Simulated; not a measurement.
# Nb4Eu2, a composed functional: a self-consistent calculation at fixed positions

Program: an electronic-structure code (development build), plane waves with its own PAW datasets. The cell is a known structure type with other elements put in, at an estimated volume. It was generated, and needn't be a real material.

## Input

Lengths are in Å, energies in eV and positions fractional. Keys for the starting density, mixing and convergence are left out.

```yaml
crystal:
  lattice:
    - [0.0, 3.87504, 3.87504]
    - [3.87504, 0.0, 3.87504]
    - [3.87504, 3.87504, 0.0]
  atoms:
    - { symbol: Nb, position: [0.625, 0.625, 0.625] }
    - { symbol: Nb, position: [0.125, 0.625, 0.625] }
    - { symbol: Nb, position: [0.625, 0.625, 0.125] }
    - { symbol: Nb, position: [0.625, 0.125, 0.625] }
    - { symbol: Eu, position: [0.0, 0.0, 0.0] }
    - { symbol: Eu, position: [0.25, 0.25, 0.25] }
kpoints:
  mp_grid: { grid: [4, 4, 4], shift: [0.0, 0.0, 0.0] }
magnetization:
  spin_polarized: false
scf:
  occupations: { method: fermi_dirac }
hamiltonian:
  pseudopotentials: { kind: paw }
  xc: { exchange: r2scan, correlation: pbe }
basis:
  ecutwfc: 500
```

## Result

- Free energy: -35792.4361 eV per cell, -5965.4060 eV per atom (its zero depends on the PAW datasets)
- Energy extrapolated to zero smearing: -35792.2791 eV per cell
- Valence electrons: 86
- k-points at the start of the run: 36 (the crystal's symmetry wasn't imposed)
- Spin: not polarised

Electrons near each atom are the smooth valence density's integral over a sphere (radii in Å: Nb 1.40, Eu 1.40). The spheres may overlap, only waves up to 11 Å⁻¹ are summed, and the values aren't ionic charges.

| Atom | Electrons |
|---|---|
| Nb 1 | 11.71 |
| Nb 2 | 11.72 |
| Nb 3 | 11.71 |
| Nb 4 | 11.72 |
| Eu 5 | 14.96 |
| Eu 6 | 14.96 |

Long-wave Fourier components of the smooth valence density, as its integral over the cell times exp(-iG·r), in electrons:

| h k l | d, Å | Re | Im |
|---|---|---|---|
| 0 1 0 | 4.474 | -0.77 | 0.77 |
| 1 0 0 | 4.474 | -0.77 | 0.77 |
| 0 0 1 | 4.474 | -0.78 | 0.78 |
| 1 1 1 | 4.474 | -0.78 | -0.78 |
| 0 1 -1 | 2.740 | 17.5 | -0.01 |
| 1 0 -1 | 2.740 | 17.5 | 0.01 |
| 1 2 1 | 2.740 | 17.5 | -0.01 |
| 1 -1 0 | 2.740 | 17.5 | 0.02 |
| 2 1 1 | 2.740 | 17.5 | 0.01 |
| 1 1 2 | 2.740 | 17.5 | 0.00 |
| 0 2 1 | 2.337 | 14.1 | 14.1 |
| 1 -1 1 | 2.337 | 14.1 | -14.1 |
| 1 -1 -1 | 2.337 | 14.1 | 14.1 |
| 2 0 1 | 2.337 | 14.1 | 14.1 |

This state isn't known to be the ground state.
